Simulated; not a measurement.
# C4O4, a composed functional: a self-consistent calculation at fixed positions

Program: an electronic-structure code (development build), plane waves with its own PAW datasets. The cell is strained, with displaced atoms. It was generated, and needn't be a real material.

## Input

Lengths are in Å, energies in eV and positions fractional. Keys for the starting density, mixing and convergence are left out.

```yaml
crystal:
  lattice:
    - [5.85071284, -0.01522733, 0.08782367]
    - [-0.01522733, 5.61680917, -0.07683949]
    - [0.08782367, -0.07683949, 5.87948729]
  atoms:
    - { symbol: C, position: [0.95677951, 0.96248473, 0.95753287] }
    - { symbol: C, position: [0.54383306, 0.03897396, 0.45409222] }
    - { symbol: C, position: [0.45487245, 0.54631618, 0.04208468] }
    - { symbol: C, position: [0.03696251, 0.45841321, 0.54131969] }
    - { symbol: O, position: [0.06430819, 0.0669408, 0.06901691] }
    - { symbol: O, position: [0.43084744, 0.931806, 0.56747617] }
    - { symbol: O, position: [0.57131825, 0.43543114, 0.93037008] }
    - { symbol: O, position: [0.93602934, 0.56302303, 0.43559907] }
kpoints:
  mp_grid: { grid: [3, 3, 3], shift: [0.0, 0.0, 0.0] }
magnetization:
  spin_polarized: false
scf:
  occupations: { method: fermi_dirac }
  lower_state_search: "off"
hamiltonian:
  pseudopotentials: { kind: paw }
  xc:
    exchange: { pbe: { weight: 1.0, kappa: 0.942, mu: 0.2211 } }
    correlation: lyp
basis:
  ecutwfc: 420
```

## Result

- Free energy: -3275.1157 eV per cell, -409.3895 eV per atom (its zero depends on the PAW datasets)
- Energy extrapolated to zero smearing: -3275.1157 eV per cell
- Valence electrons: 40
- k-points at the start of the run: 14
- Spin: not polarised

Electrons near each atom are the smooth valence density's integral over a sphere (radii in Å: C 1.06, O 0.95). The spheres may overlap, only waves up to 11 Å⁻¹ are summed, and the values aren't ionic charges.

| Atom | Electrons |
|---|---|
| C 1 | 5.02 |
| C 2 | 4.84 |
| C 3 | 4.83 |
| C 4 | 5.14 |
| O 5 | 6.08 |
| O 6 | 6.02 |
| O 7 | 6.02 |
| O 8 | 6.13 |

Long-wave Fourier components of the smooth valence density, as its integral over the cell times exp(-iG·r), in electrons:

| h k l | d, Å | Re | Im |
|---|---|---|---|
| 0 0 1 | 5.876 | -0.09 | 0.05 |
| 1 0 0 | 5.849 | 0.25 | 0.15 |
| 0 1 0 | 5.615 | -0.04 | 0.05 |
| 1 0 1 | 4.208 | -0.20 | -4.33 |
| 0 1 -1 | 4.115 | 0.24 | -4.18 |
| 1 0 -1 | 4.085 | 0.07 | 4.66 |
| 1 -1 0 | 4.060 | -0.34 | -4.09 |
| 1 1 0 | 4.041 | 0.14 | -4.90 |
| 0 1 1 | 4.007 | 0.07 | -4.61 |
| 1 -1 1 | 3.405 | 23.1 | -0.76 |
| 1 1 1 | 3.332 | 22.6 | 0.98 |
| 1 1 -1 | 3.327 | 22.3 | -0.95 |
| 1 -1 -1 | 3.280 | 22.0 | 1.01 |
| 0 0 2 | 2.938 | 18.3 | 0.02 |

This state isn't known to be the ground state.
